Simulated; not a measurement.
# TaF2Pb, PBE: a self-consistent calculation at fixed positions

Program: an electronic-structure code (development build), plane waves with its own PAW datasets. The cell is a known structure type with other elements put in, then strained and with its atoms displaced. It was generated, and needn't be a real material.

## Input

Lengths are in Å, energies in eV and positions fractional. Keys for the starting density, mixing and convergence are left out.

```yaml
crystal:
  lattice:
    - [3.099292, 0.012377, -0.003067]
    - [-1.538927, 2.722214, 0.02628]
    - [-0.008335, 0.077667, 8.651355]
  atoms:
    - { symbol: Ta, position: [0.32011, 0.651645, 0.485805] }
    - { symbol: F, position: [0.95415, 0.979936, 0.316922] }
    - { symbol: F, position: [0.968818, 0.951339, 0.693368] }
    - { symbol: Pb, position: [0.02671, 0.067287, 0.984194] }
kpoints:
  mp_grid: { grid: [7, 7, 2], shift: [0.5, 0.5, 0.5] }
magnetization:
  spin_polarized: false
scf:
  occupations: { method: fermi_dirac }
  lower_state_search: "off"
hamiltonian:
  pseudopotentials: { kind: paw }
  xc: pbe
basis:
  ecutwfc: 420
```

## Result

- Free energy: -23453.8650 eV per cell, -5863.4663 eV per atom (its zero depends on the PAW datasets)
- Energy extrapolated to zero smearing: -23453.8140 eV per cell
- Valence electrons: 41
- k-points at the start of the run: 49
- Spin: not polarised

Electrons near each atom are the smooth valence density's integral over a sphere (radii in Å: Ta 1.40, F 0.96, Pb 1.40). The spheres may overlap, only waves up to 11 Å⁻¹ are summed, and the values aren't ionic charges.

| Atom | Electrons |
|---|---|
| Ta 1 | 10.88 |
| F 2 | 6.67 |
| F 3 | 6.62 |
| Pb 4 | 12.06 |

Long-wave Fourier components of the smooth valence density, as its integral over the cell times exp(-iG·r), in electrons:

| h k l | d, Å | Re | Im |
|---|---|---|---|
| 0 0 1 | 8.650 | -4.12 | 0.42 |
| 0 0 2 | 4.325 | 10.0 | 4.10 |
| 0 0 3 | 2.883 | 10.3 | -0.60 |
| 0 1 0 | 2.728 | 12.8 | 3.97 |
| 1 0 0 | 2.704 | 13.9 | -3.60 |
| 1 -1 0 | 2.686 | 13.7 | 6.62 |
| 0 1 1 | 2.615 | 4.99 | -6.82 |
| 0 1 -1 | 2.588 | 5.28 | -8.33 |
| 1 0 1 | 2.586 | 4.86 | 3.77 |
| 1 0 -1 | 2.576 | 4.71 | 1.66 |
| 1 -1 -1 | 2.573 | 3.39 | -4.02 |
| 1 -1 1 | 2.557 | 6.31 | -2.02 |
| 0 1 2 | 2.326 | -3.87 | 0.98 |
| 1 0 2 | 2.300 | -2.52 | -5.36 |

This state isn't known to be the ground state.
